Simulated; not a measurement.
# CoI2, PBE: a self-consistent calculation at fixed positions

Program: an electronic-structure code (development build), plane waves with its own PAW datasets. The cell is a known structure type with other elements put in, at an estimated volume. It was generated, and needn't be a real material.

## Input

Lengths are in Å, energies in eV and positions fractional. Keys for the starting density, mixing and convergence are left out.

```yaml
crystal:
  lattice:
    - [2.028766, 3.513923, 0.0]
    - [-2.028766, 3.513923, 0.0]
    - [0.0, -2.342612, 6.675011]
  atoms:
    - { symbol: Co, position: [0.0, 0.0, 0.0] }
    - { symbol: I, position: [0.255, 0.255, 0.765] }
    - { symbol: I, position: [0.745, 0.745, 0.235] }
kpoints:
  mp_grid: { grid: [5, 5, 3], shift: [0.5, 0.5, 0.0] }
magnetization:
  spin_polarized: false
scf:
  occupations: { method: fermi_dirac, width: 0.0838 }
  lower_state_search: "off"
hamiltonian:
  pseudopotentials: { kind: paw }
  xc: pbe
basis:
  ecutwfc: 420
```

## Result

- Free energy: -20151.5084 eV per cell, -6717.1695 eV per atom (its zero depends on the PAW datasets)
- Energy extrapolated to zero smearing: -20151.4445 eV per cell
- Valence electrons: 51
- k-points at the start of the run: 24
- Spin: not polarised

Electrons near each atom are the smooth valence density's integral over a sphere (radii in Å: Co 1.39, I 1.40). The spheres may overlap, only waves up to 11 Å⁻¹ are summed, and the values aren't ionic charges.

| Atom | Electrons |
|---|---|
| Co 1 | 16.17 |
| I 2 | 15.00 |
| I 3 | 15.00 |

Long-wave Fourier components of the smooth valence density, as the integral over the cell of the density times exp(-iG·r), in electrons:

| h k l | d, Å | Re | Im |
|---|---|---|---|
| 0 0 1 | 6.675 | 18.7 | 0.00 |
| 0 1 0 | 3.461 | 12.7 | 0.00 |
| 1 1 -1 | 3.461 | 12.7 | 0.00 |
| 1 0 0 | 3.461 | 12.7 | 0.00 |
| 0 0 2 | 3.337 | -8.33 | 0.00 |
| 0 1 -1 | 3.316 | -8.66 | 0.00 |
| 1 1 0 | 3.316 | -8.67 | 0.00 |
| 1 0 -1 | 3.316 | -8.66 | 0.00 |
| 0 1 1 | 2.876 | 31.5 | 0.00 |
| 1 1 -2 | 2.876 | 31.5 | 0.00 |
| 1 0 1 | 2.876 | 31.5 | 0.00 |
| 0 1 -2 | 2.641 | 8.88 | 0.00 |
| 1 0 -2 | 2.641 | 8.88 | 0.00 |
| 1 1 1 | 2.641 | 8.88 | 0.00 |

This state isn't known to be the ground state. Spin polarisation was switched off, and a magnetic state may lie much lower.
